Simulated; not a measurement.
# Cl6Am2, PBEsol with spin-orbit coupling: a self-consistent calculation at fixed positions

Program: an electronic-structure code (development build), plane waves with its own PAW datasets. The cell matches entry 2106266 of the Crystallography Open Database, at 1.002 times its volume per atom.

## Input

Lengths are in Å, energies in eV and positions fractional. Keys for the starting density, mixing and convergence are left out.

```yaml
crystal:
  lattice:
    - [7.385752, 0.0, 0.0]
    - [-3.692876, 6.39625, 0.0]
    - [0.0, 0.0, 4.216142]
  atoms:
    - { symbol: Cl, position: [0.3877, 0.3019, 0.25] }
    - { symbol: Cl, position: [0.0858, 0.3877, 0.75] }
    - { symbol: Cl, position: [0.6981, 0.0858, 0.25] }
    - { symbol: Cl, position: [0.6123, 0.6981, 0.75] }
    - { symbol: Cl, position: [0.9142, 0.6123, 0.25] }
    - { symbol: Cl, position: [0.3019, 0.9142, 0.75] }
    - { symbol: Am, position: [0.3333, 0.6667, 0.25] }
    - { symbol: Am, position: [0.6666, 0.3333, 0.75] }
kpoints:
  mp_grid: { grid: [3, 3, 4], shift: [0.0, 0.0, 0.0] }
magnetization:
  noncollinear: true
  spin_orbit: true
scf:
  occupations: { method: fermi_dirac }
hamiltonian:
  pseudopotentials: { kind: paw_fr }
  xc: pbesol
basis:
  ecutwfc: 420
```

## Result

- Free energy: -37419.9780 eV per cell, -4677.4972 eV per atom (its zero depends on the PAW datasets)
- Energy extrapolated to zero smearing: -37419.9457 eV per cell
- Valence electrons: 76
- k-points at the start of the run: 15
- Spin: spinor wavefunctions, with every site's spin moment under 0.01 μB

Electrons near each atom are the smooth valence density's integral over a sphere (radii in Å: Cl 1.28, Am 1.40). The spheres may overlap, only waves up to 11 Å⁻¹ are summed, and the values aren't ionic charges.

| Atom | Electrons |
|---|---|
| Cl 1 | 6.22 |
| Cl 2 | 6.22 |
| Cl 3 | 6.22 |
| Cl 4 | 6.22 |
| Cl 5 | 6.22 |
| Cl 6 | 6.22 |
| Am 7 | 14.13 |
| Am 8 | 14.13 |

Long-wave Fourier components of the smooth valence density, as the integral over the cell of the density times exp(-iG·r), in electrons:

| h k l | d, Å | Re | Im |
|---|---|---|---|
| 0 1 0 | 6.396 | -16.7 | 0.00 |
| 1 0 0 | 6.396 | -16.7 | 0.00 |
| 1 -1 0 | 6.396 | -16.7 | 0.00 |
| 1 1 0 | 3.693 | 10.7 | 0.01 |
| 1 -2 0 | 3.693 | 10.7 | 0.01 |
| 2 -1 0 | 3.693 | 10.7 | 0.01 |
| 0 1 1 | 3.520 | 10.3 | 0.00 |
| 0 1 -1 | 3.520 | -10.3 | 0.00 |
| 1 0 1 | 3.520 | -10.3 | -0.01 |
| 1 0 -1 | 3.520 | 10.3 | 0.01 |
| 1 -1 1 | 3.520 | 10.3 | 0.01 |
| 1 -1 -1 | 3.520 | -10.3 | -0.01 |
| 0 2 0 | 3.198 | -10.2 | 0.00 |
| 2 0 0 | 3.198 | -10.2 | -0.01 |

This state isn't known to be the ground state. An open f shell has many self-consistent states, and a run often ends in a higher one.
